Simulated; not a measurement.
# N4Nb4Cr4, a composed functional: a self-consistent calculation at fixed positions

Program: an electronic-structure code (development build), plane waves with its own PAW datasets. The cell is a slab in vacuum. It was generated, and needn't be a real material.

## Input

Lengths are in Å, energies in eV and positions fractional. Keys for the starting density, mixing and convergence are left out.

```yaml
crystal:
  lattice:
    - [7.849034, 0.0, 0.0]
    - [-0.028315, 3.074955, 0.0]
    - [0.0, 0.0, 15.271279]
  atoms:
    - { symbol: "N", position: [0.351791, 0.972565, 0.155717], spin: 0.0 }
    - { symbol: "N", position: [0.357159, 0.933246, 0.360176], spin: 0.0 }
    - { symbol: "N", position: [0.638183, 0.463358, 0.054046], spin: 0.0 }
    - { symbol: "N", position: [0.657593, 0.458463, 0.252717], spin: 0.0 }
    - { symbol: Nb, position: [0.673944, 0.976222, 0.150862], spin: 1.0 }
    - { symbol: Nb, position: [0.679126, 0.893464, 0.358384], spin: -1.0 }
    - { symbol: Nb, position: [0.341766, 0.47951, 0.050373], spin: 1.0 }
    - { symbol: Nb, position: [0.346172, 0.433908, 0.25453], spin: -1.0 }
    - { symbol: Cr, position: [0.096528, 0.962105, 0.151165], spin: 3.0 }
    - { symbol: Cr, position: [0.092289, 0.910188, 0.361488], spin: -3.0 }
    - { symbol: Cr, position: [0.91061, 0.489389, 0.056901], spin: 3.0 }
    - { symbol: Cr, position: [0.921042, 0.43538, 0.261052], spin: -3.0 }
kpoints:
  mp_grid: { grid: [3, 6, 1], shift: [0.0, 0.5, 0.0] }
magnetization:
  spin_polarized: true
scf:
  occupations: { method: cold, width: 0.0977 }
hamiltonian:
  pseudopotentials: { kind: paw }
  xc: { exchange: slater, correlation: pbe }
basis:
  ecutwfc: 420
```

## Result

- Free energy: -32243.8413 eV per cell, -2686.9868 eV per atom (its zero depends on the PAW datasets)
- Energy extrapolated to zero smearing: -32243.8376 eV per cell
- Valence electrons: 128
- k-points at the start of the run: 9
- Spin: collinear
- Total spin moment of the cell: about 0.1 μB

Electrons near each atom are the smooth valence density's integral over a sphere (radii in Å: N 1.02, Nb 1.40, Cr 1.40). The spheres may overlap, only waves up to 11 Å⁻¹ are summed, and the values aren't ionic charges. The spin moments are the program's own, from other spheres that don't overlap.

| Atom | Electrons | Spin moment, μB |
|---|---|---|
| N 1 | 4.92 | -0.01 |
| N 2 | 4.64 | 0.02 |
| N 3 | 4.73 | -0.01 |
| N 4 | 4.89 | 0.01 |
| Nb 5 | 11.53 | -0.06 |
| Nb 6 | 11.19 | -0.12 |
| Nb 7 | 11.19 | 0.21 |
| Nb 8 | 11.46 | 0.02 |
| Cr 9 | 13.56 | -1.30 |
| Cr 10 | 13.14 | -2.42 |
| Cr 11 | 13.17 | 2.40 |
| Cr 12 | 13.50 | 1.32 |

Long-wave Fourier components of the smooth valence density, as the integral over the cell of the density times exp(-iG·r), in electrons:

| h k l | d, Å | Re | Im |
|---|---|---|---|
| 0 0 1 | 15.271 | 26.3 | -91.3 |
| 1 0 0 | 7.849 | 9.62 | 0.13 |
| 0 0 2 | 7.636 | -21.5 | -14.6 |
| 1 0 1 | 6.981 | 0.66 | -6.92 |
| 1 0 -1 | 6.981 | 0.42 | 8.19 |
| 1 0 2 | 5.473 | -2.00 | -0.15 |
| 1 0 -2 | 5.473 | -2.94 | 0.24 |
| 0 0 3 | 5.090 | 15.3 | -16.5 |
| 1 0 3 | 4.271 | 0.89 | -0.67 |
| 1 0 -3 | 4.271 | 2.28 | 4.00 |
| 2 0 0 | 3.924 | -2.29 | 1.08 |
| 0 0 4 | 3.818 | -12.3 | -21.2 |
| 2 0 1 | 3.801 | -2.35 | 13.0 |
| 2 0 -1 | 3.801 | 2.36 | 9.81 |

This state isn't known to be the ground state.
